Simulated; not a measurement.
# Pb4Y2, r2SCAN: a self-consistent calculation at fixed positions

Program: an electronic-structure code (development build), plane waves with its own PAW datasets. The cell is a slab in vacuum. It was generated, and needn't be a real material.

## Input

Lengths are in Å, energies in eV and positions fractional. Keys for the starting density, mixing and convergence are left out.

```yaml
crystal:
  lattice:
    - [4.398676, 0.0, 0.0]
    - [-0.12439, -4.829757, 0.0]
    - [0.0, 0.0, 18.839993]
  atoms:
    - { symbol: Pb, position: [0.937712, 0.706049, 0.348013] }
    - { symbol: Pb, position: [0.810612, 0.230162, 0.23415] }
    - { symbol: "Y", position: [0.37874, 0.744309, 0.201635] }
    - { symbol: "Y", position: [0.339512, 0.198238, 0.363809] }
    - { symbol: Pb, position: [0.816366, 0.745114, 0.082724] }
    - { symbol: Pb, position: [0.319942, 0.236985, 0.073038] }
kpoints:
  mp_grid: { grid: [4, 4, 1], shift: [0.0, 0.5, 0.0] }
magnetization:
  spin_polarized: false
scf:
  occupations: { method: fermi_dirac }
  lower_state_search: "off"
hamiltonian:
  pseudopotentials: { kind: paw }
  xc: r2scan
basis:
  ecutwfc: 500
```

## Result

- Free energy: -55403.3093 eV per cell, -9233.8849 eV per atom (its zero depends on the PAW datasets)
- Energy extrapolated to zero smearing: -55403.2392 eV per cell
- Valence electrons: 78
- k-points at the start of the run: 8
- Spin: not polarised

Electrons near each atom are the smooth valence density's integral over a sphere (radii in Å: Pb 1.40, Y 1.40). The spheres may overlap, only waves up to 11 Å⁻¹ are summed, and the values aren't ionic charges.

| Atom | Electrons |
|---|---|
| Pb 1 | 12.18 |
| Pb 2 | 12.15 |
| Y 3 | 8.85 |
| Y 4 | 8.77 |
| Pb 5 | 12.07 |
| Pb 6 | 11.98 |

Long-wave Fourier components of the smooth valence density, as its integral over the cell times exp(-iG·r), in electrons:

| h k l | d, Å | Re | Im |
|---|---|---|---|
| 0 0 1 | 18.840 | 13.9 | -56.1 |
| 0 0 2 | 9.420 | -12.3 | -7.61 |
| 0 0 3 | 6.280 | 10.9 | -14.7 |
| 0 1 0 | 4.830 | 1.11 | 0.37 |
| 0 0 4 | 4.710 | -11.2 | -17.0 |
| 0 1 1 | 4.678 | 1.03 | -1.06 |
| 0 1 -1 | 4.678 | 0.28 | 0.46 |
| 1 0 0 | 4.397 | 3.96 | 2.35 |
| 0 1 2 | 4.298 | 0.23 | -0.05 |
| 0 1 -2 | 4.298 | -0.57 | 1.58 |
| 1 0 1 | 4.282 | -0.83 | -2.67 |
| 1 0 -1 | 4.282 | -8.10 | 4.50 |
| 1 0 2 | 3.985 | -0.30 | 0.96 |
| 1 0 -2 | 3.985 | -4.17 | -12.8 |

This state isn't known to be the ground state.
